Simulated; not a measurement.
# Bi2P2O8, r2SCAN: a self-consistent calculation at fixed positions

Program: an electronic-structure code (development build), plane waves with its own PAW datasets. The cell is a slab in vacuum. It was generated, and needn't be a real material.

## Input

Lengths are in Å, energies in eV and positions fractional. Keys for the starting density, mixing and convergence are left out.

```yaml
crystal:
  lattice:
    - [4.720001, 0.0, 0.0]
    - [-0.037925, -7.177651, 0.0]
    - [0.0, 0.0, 20.82965272]
  atoms:
    - { symbol: Bi, position: [0.108347, 0.236248, 0.52482971] }
    - { symbol: Bi, position: [0.822606, 0.753274, 0.47088635] }
    - { symbol: P, position: [0.218425, 0.73311, 0.57676343] }
    - { symbol: P, position: [0.682916, 0.234267, 0.40833233] }
    - { symbol: O, position: [0.185461, 0.741682, 0.41801563] }
    - { symbol: O, position: [0.705448, 0.217888, 0.57055536] }
    - { symbol: O, position: [0.357896, 0.235975, 0.40807209] }
    - { symbol: O, position: [0.574115, 0.745966, 0.59192791] }
    - { symbol: O, position: [0.09307, 0.563255, 0.5460386] }
    - { symbol: O, position: [0.781263, 0.090385, 0.45031146] }
    - { symbol: O, position: [0.795019, 0.415383, 0.44852519] }
    - { symbol: O, position: [0.114613, 0.922305, 0.54802317] }
kpoints:
  mp_grid: { grid: [4, 3, 1], shift: [0.5, 0.0, 0.0] }
magnetization:
  spin_polarized: false
scf:
  occupations: { method: fermi_dirac }
  lower_state_search: "off"
hamiltonian:
  pseudopotentials: { kind: paw }
  xc: r2scan
efield:
  axis: 3
  dipole_correction: true
basis:
  ecutwfc: 500
```

## Result

- Free energy: -30879.5445 eV per cell, -2573.2954 eV per atom (its zero depends on the PAW datasets)
- Energy extrapolated to zero smearing: -30879.4570 eV per cell
- Valence electrons: 88
- k-points at the start of the run: 6
- Spin: not polarised

Electrons near each atom are the smooth valence density's integral over a sphere (radii in Å: Bi 1.40, P 1.39, O 0.95). The spheres may overlap, only waves up to 11 Å⁻¹ are summed, and the values aren't ionic charges.

| Atom | Electrons |
|---|---|
| Bi 1 | 12.56 |
| Bi 2 | 12.66 |
| P 3 | 7.51 |
| P 4 | 8.35 |
| O 5 | 5.51 |
| O 6 | 5.46 |
| O 7 | 5.79 |
| O 8 | 5.57 |
| O 9 | 5.90 |
| O 10 | 6.00 |
| O 11 | 5.76 |
| O 12 | 5.85 |

Long-wave Fourier components of the smooth valence density, as its integral over the cell times exp(-iG·r), in electrons:

| h k l | d, Å | Re | Im |
|---|---|---|---|
| 0 0 1 | 20.830 | -80.8 | -1.44 |
| 0 0 2 | 10.415 | 61.3 | 2.10 |
| 0 1 0 | 7.178 | 2.22 | -0.93 |
| 0 0 3 | 6.943 | -35.6 | -1.64 |
| 0 1 1 | 6.786 | -5.76 | 1.10 |
| 0 1 -1 | 6.786 | 1.67 | 0.77 |
| 0 1 2 | 5.910 | 6.79 | -1.36 |
| 0 1 -2 | 5.910 | -3.63 | -0.60 |
| 0 0 4 | 5.207 | 10.7 | 0.27 |
| 0 1 3 | 4.990 | -4.38 | 1.71 |
| 0 1 -3 | 4.990 | 2.46 | 0.44 |
| 1 0 0 | 4.720 | 15.9 | 5.15 |
| 1 0 1 | 4.603 | -14.4 | -4.76 |
| 1 0 -1 | 4.603 | -18.4 | -5.50 |

This state isn't known to be the ground state.
